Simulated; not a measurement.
# Os2, r2SCAN: a self-consistent calculation at fixed positions

Program: an electronic-structure code (development build), plane waves with its own PAW datasets. The cell is a known structure type with other elements put in, then strained and with its atoms displaced. It was generated, and needn't be a real material.

## Input

Lengths are in Å, energies in eV and positions fractional. Keys for the starting density, mixing and convergence are left out.

```yaml
crystal:
  lattice:
    - [2.404177, -0.044391, -0.072705]
    - [-1.240532, 2.171808, 0.1315]
    - [-0.116255, 0.175674, 4.111506]
  atoms:
    - { symbol: Os, position: [0.275167, 0.610828, 0.285001] }
    - { symbol: Os, position: [0.693622, 0.362838, 0.738512] }
kpoints:
  mp_grid: { grid: [8, 8, 5], shift: [0.5, 0.5, 0.0] }
magnetization:
  spin_polarized: false
scf:
  occupations: { method: fermi_dirac }
  lower_state_search: "off"
hamiltonian:
  pseudopotentials: { kind: paw }
  xc: r2scan
basis:
  ecutwfc: 500
```

## Result

- Free energy: -22789.5907 eV per cell, -11394.7953 eV per atom (its zero depends on the PAW datasets)
- Energy extrapolated to zero smearing: -22789.5742 eV per cell
- Valence electrons: 32
- k-points at the start of the run: 160
- Spin: not polarised

Electrons near each atom are the smooth valence density's integral over a sphere (radii in Å: Os 1.40). The spheres may overlap, only waves up to 11 Å⁻¹ are summed, and the values aren't ionic charges.

| Atom | Electrons |
|---|---|
| Os 1 | 16.87 |
| Os 2 | 16.87 |

Long-wave Fourier components of the smooth valence density, as its integral over the cell times exp(-iG·r), in electrons:

| h k l | d, Å | Re | Im |
|---|---|---|---|
| 0 0 1 | 4.095 | -3.41 | 0.25 |
| 0 1 0 | 2.143 | -8.28 | -0.69 |
| 1 -1 0 | 2.124 | -5.72 | -0.09 |
| 1 0 0 | 2.066 | -2.73 | -0.27 |
| 0 0 2 | 2.047 | -10.1 | 1.51 |
| 0 1 1 | 1.969 | 8.01 | 0.07 |
| 1 -1 -1 | 1.960 | -7.70 | -0.69 |
| 1 0 -1 | 1.850 | 8.57 | 1.49 |
| 1 0 1 | 1.839 | -7.92 | -0.19 |
| 0 1 -1 | 1.835 | -4.97 | -0.78 |
| 1 -1 1 | 1.818 | 7.81 | -0.46 |
| 0 1 2 | 1.548 | 2.61 | -0.17 |
| 1 -1 -2 | 1.547 | 4.05 | 0.67 |
| 1 0 -2 | 1.459 | -0.14 | -0.04 |

This state isn't known to be the ground state.
